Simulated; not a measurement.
# Nb2F12Rb4, PBE: a self-consistent calculation at fixed positions

Program: an electronic-structure code (development build), plane waves with its own PAW datasets. The cell is strained, with displaced atoms. It was generated, and needn't be a real material.

## Input

Lengths are in Å, energies in eV and positions fractional. Keys for the starting density, mixing and convergence are left out.

```yaml
crystal:
  lattice:
    - [3.002397, 5.283553, 0.113665]
    - [-3.006158, 5.285724, 0.113008]
    - [0.001039, 0.206973, 9.65445]
  atoms:
    - { symbol: Nb, position: [0.002669, 0.9979, 0.002036] }
    - { symbol: Nb, position: [0.000912, 0.007946, 0.502111] }
    - { symbol: F, position: [0.160155, 0.683712, 0.095342] }
    - { symbol: F, position: [0.153768, 0.682583, 0.599241] }
    - { symbol: F, position: [0.166388, 0.157289, 0.098136] }
    - { symbol: F, position: [0.158729, 0.156333, 0.608577] }
    - { symbol: F, position: [0.690154, 0.156082, 0.099912] }
    - { symbol: F, position: [0.68383, 0.151798, 0.60255] }
    - { symbol: F, position: [0.83826, 0.309011, 0.397735] }
    - { symbol: F, position: [0.849335, 0.305296, 0.902644] }
    - { symbol: F, position: [0.303459, 0.849586, 0.401005] }
    - { symbol: F, position: [0.302515, 0.858628, 0.89941] }
    - { symbol: F, position: [0.853867, 0.833165, 0.393487] }
    - { symbol: F, position: [0.842033, 0.841283, 0.892541] }
    - { symbol: Rb, position: [0.32516, 0.342794, 0.332892] }
    - { symbol: Rb, position: [0.327768, 0.334904, 0.832719] }
    - { symbol: Rb, position: [0.666553, 0.671537, 0.167578] }
    - { symbol: Rb, position: [0.66515, 0.66386, 0.667028] }
kpoints:
  mp_grid: { grid: [4, 4, 2], shift: [0.5, 0.5, 0.5] }
magnetization:
  spin_polarized: false
scf:
  occupations: { method: fermi_dirac }
  lower_state_search: "off"
hamiltonian:
  pseudopotentials: { kind: paw }
  xc: pbe
basis:
  ecutwfc: 420
```

## Result

- Free energy: -31892.7362 eV per cell, -1771.8187 eV per atom (its zero depends on the PAW datasets)
- Energy extrapolated to zero smearing: -31892.5114 eV per cell
- Valence electrons: 146
- k-points at the start of the run: 16
- Spin: not polarised

Electrons near each atom are the smooth valence density's integral over a sphere (radii in Å: Nb 1.40, F 0.96, Rb 1.40). The spheres may overlap, only waves up to 11 Å⁻¹ are summed, and the values aren't ionic charges.

| Atom | Electrons |
|---|---|
| Nb 1 | 12.76 |
| Nb 2 | 12.58 |
| F 3 | 6.79 |
| F 4 | 6.76 |
| F 5 | 6.74 |
| F 6 | 6.74 |
| F 7 | 6.79 |
| F 8 | 6.77 |
| F 9 | 6.79 |
| F 10 | 6.80 |
| F 11 | 6.80 |
| F 12 | 6.81 |
| F 13 | 6.72 |
| F 14 | 6.73 |
| Rb 15 | 7.45 |
| Rb 16 | 7.46 |
| Rb 17 | 7.45 |
| Rb 18 | 7.45 |

Long-wave Fourier components of the smooth valence density, as its integral over the cell times exp(-iG·r), in electrons:

| h k l | d, Å | Re | Im |
|---|---|---|---|
| 0 0 1 | 9.648 | 0.46 | 0.53 |
| 1 1 0 | 5.281 | 24.6 | 0.12 |
| 0 1 0 | 5.224 | 25.8 | -0.49 |
| 1 0 0 | 5.221 | 26.6 | -1.32 |
| 0 0 2 | 4.824 | 28.8 | -0.25 |
| 1 1 1 | 4.718 | -0.15 | -0.76 |
| 0 1 1 | 4.635 | 1.32 | 0.53 |
| 1 0 1 | 4.633 | 0.36 | -0.21 |
| 0 1 -1 | 4.554 | 0.31 | -1.03 |
| 1 0 -1 | 4.551 | -0.30 | -0.51 |
| 1 1 -1 | 4.551 | -0.80 | 0.29 |
| 1 1 2 | 3.640 | 28.2 | -0.21 |
| 0 1 2 | 3.582 | 23.2 | -0.47 |
| 1 0 2 | 3.582 | 23.9 | 0.28 |

This state isn't known to be the ground state.
